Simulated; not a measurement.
# As4Eu2Ni4, a composed functional: a self-consistent calculation at fixed positions

Program: an electronic-structure code (development build), plane waves with its own PAW datasets. The cell is a known structure type with other elements put in, at an estimated volume. It was generated, and needn't be a real material.

## Input

Lengths are in Å, energies in eV and positions fractional. Keys for the starting density, mixing and convergence are left out.

```yaml
crystal:
  lattice:
    - [4.135005, 0.0, 0.0]
    - [0.0, 4.135005, 0.0]
    - [0.0, 0.0, 10.074414]
  atoms:
    - { symbol: As, position: [0.75, 0.25, 0.5] }
    - { symbol: As, position: [0.25, 0.75, 0.5] }
    - { symbol: As, position: [0.25, 0.25, 0.8764] }
    - { symbol: As, position: [0.75, 0.75, 0.1236] }
    - { symbol: Eu, position: [0.25, 0.25, 0.2423] }
    - { symbol: Eu, position: [0.75, 0.75, 0.7577] }
    - { symbol: Ni, position: [0.75, 0.25, 0.0] }
    - { symbol: Ni, position: [0.25, 0.75, 0.0] }
    - { symbol: Ni, position: [0.25, 0.25, 0.6261] }
    - { symbol: Ni, position: [0.75, 0.75, 0.3739] }
kpoints:
  mp_grid: { grid: [4, 4, 2], shift: [0.0, 0.0, 0.5] }
magnetization:
  spin_polarized: false
scf:
  occupations: { method: fermi_dirac }
  lower_state_search: "off"
hamiltonian:
  pseudopotentials: { kind: paw }
  xc: { exchange: b88, correlation: lda }
basis:
  ecutwfc: 420
```

## Result

- Free energy: -60857.3773 eV per cell, -6085.7377 eV per atom (its zero depends on the PAW datasets)
- Energy extrapolated to zero smearing: -60856.8478 eV per cell
- Valence electrons: 166
- k-points at the start of the run: 6
- Spin: not polarised

Electrons near each atom are the smooth valence density's integral over a sphere (radii in Å: As 1.40, Eu 1.40, Ni 1.38). The spheres may overlap, only waves up to 11 Å⁻¹ are summed, and the values aren't ionic charges.

| Atom | Electrons |
|---|---|
| As 1 | 14.28 |
| As 2 | 14.28 |
| As 3 | 14.38 |
| As 4 | 14.38 |
| Eu 5 | 14.86 |
| Eu 6 | 14.86 |
| Ni 7 | 17.82 |
| Ni 8 | 17.82 |
| Ni 9 | 17.90 |
| Ni 10 | 17.90 |

Long-wave Fourier components of the smooth valence density, as the integral over the cell of the density times exp(-iG·r), in electrons:

| h k l | d, Å | Re | Im |
|---|---|---|---|
| 0 0 1 | 10.074 | 3.76 | 0.00 |
| 0 0 2 | 5.037 | 31.2 | 0.00 |
| 0 1 1 | 3.825 | 14.5 | 0.00 |
| 0 1 -1 | 3.825 | -14.5 | 0.00 |
| 1 0 1 | 3.825 | 14.5 | 0.00 |
| 1 0 -1 | 3.825 | -14.5 | 0.00 |
| 0 0 3 | 3.358 | 9.92 | 0.00 |
| 0 1 2 | 3.196 | -9.16 | 0.00 |
| 0 1 -2 | 3.196 | 9.16 | 0.00 |
| 1 0 2 | 3.196 | -9.16 | 0.00 |
| 1 0 -2 | 3.196 | 9.16 | 0.00 |
| 1 1 0 | 2.924 | -18.8 | 0.00 |
| 1 -1 0 | 2.924 | 18.8 | 0.00 |
| 1 1 1 | 2.808 | 11.1 | 0.00 |

A later search on this cell and these settings reached a state 11 meV per atom lower, so the state above isn't the ground state. Spin polarisation was switched off, and a magnetic state may lie much lower.
